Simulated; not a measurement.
# Li4Ca2, a composed functional: a self-consistent calculation at fixed positions

Program: an electronic-structure code (development build), plane waves with its own PAW datasets. The cell is a slab in vacuum. It was generated, and needn't be a real material.

## Input

Lengths are in Å, energies in eV and positions fractional. Keys for the starting density, mixing and convergence are left out.

```yaml
crystal:
  lattice:
    - [6.240517, 0.0, 0.0]
    - [3.191678, 5.48419, 0.0]
    - [0.0, 0.0, 20.15932762]
  atoms:
    - { symbol: Li, position: [0.367623, 0.905167, 0.57835895] }
    - { symbol: Li, position: [0.72584, 0.707272, 0.44143912] }
    - { symbol: Li, position: [0.900049, 0.898498, 0.57286432] }
    - { symbol: Li, position: [0.897174, 0.376232, 0.56882168] }
    - { symbol: Ca, position: [0.088552, 0.009623, 0.42164105] }
    - { symbol: Ca, position: [0.403581, 0.38543, 0.47605073] }
kpoints:
  mp_grid: { grid: [4, 4, 1], shift: [0.0, 0.5, 0.0] }
magnetization:
  spin_polarized: false
scf:
  occupations: { method: fermi_dirac }
  lower_state_search: "off"
hamiltonian:
  pseudopotentials: { kind: paw }
  xc:
    exchange: { pbe: { weight: 1.0, kappa: 0.78, mu: 0.1096 } }
    correlation: pbe
efield:
  axis: 3
  dipole_correction: true
  amplitude: 0.191
basis:
  ecutwfc: 420
```

## Result

- Free energy: -4379.3551 eV per cell, -729.8925 eV per atom (its zero depends on the PAW datasets)
- Energy extrapolated to zero smearing: -4379.2826 eV per cell
- Valence electrons: 32
- k-points at the start of the run: 8
- Spin: not polarised

Electrons near each atom are the smooth valence density's integral over a sphere (radii in Å: Li 1.40, Ca 1.40). The spheres may overlap, only waves up to 11 Å⁻¹ are summed, and the values aren't ionic charges.

| Atom | Electrons |
|---|---|
| Li 1 | 2.38 |
| Li 2 | 2.40 |
| Li 3 | 2.39 |
| Li 4 | 2.40 |
| Ca 5 | 8.30 |
| Ca 6 | 8.28 |

Long-wave Fourier components of the smooth valence density, as its integral over the cell times exp(-iG·r), in electrons:

| h k l | d, Å | Re | Im |
|---|---|---|---|
| 0 0 1 | 20.159 | -29.0 | -3.30 |
| 0 0 2 | 10.080 | 21.3 | 5.73 |
| 0 0 3 | 6.720 | -11.4 | -6.91 |
| 0 1 0 | 5.484 | 3.42 | -2.27 |
| 1 1 0 | 5.454 | 6.15 | -0.32 |
| 1 0 0 | 5.394 | 2.03 | -5.13 |
| 0 1 1 | 5.292 | -3.01 | 0.95 |
| 0 1 -1 | 5.292 | -1.71 | 3.85 |
| 1 1 1 | 5.265 | -5.71 | -2.78 |
| 1 1 -1 | 5.265 | -5.20 | 1.98 |
| 1 0 1 | 5.210 | -3.24 | 3.68 |
| 1 0 -1 | 5.210 | 0.85 | 5.82 |
| 0 0 4 | 5.040 | 2.11 | 6.93 |
| 0 1 2 | 4.817 | 0.74 | -0.47 |

This state isn't known to be the ground state.
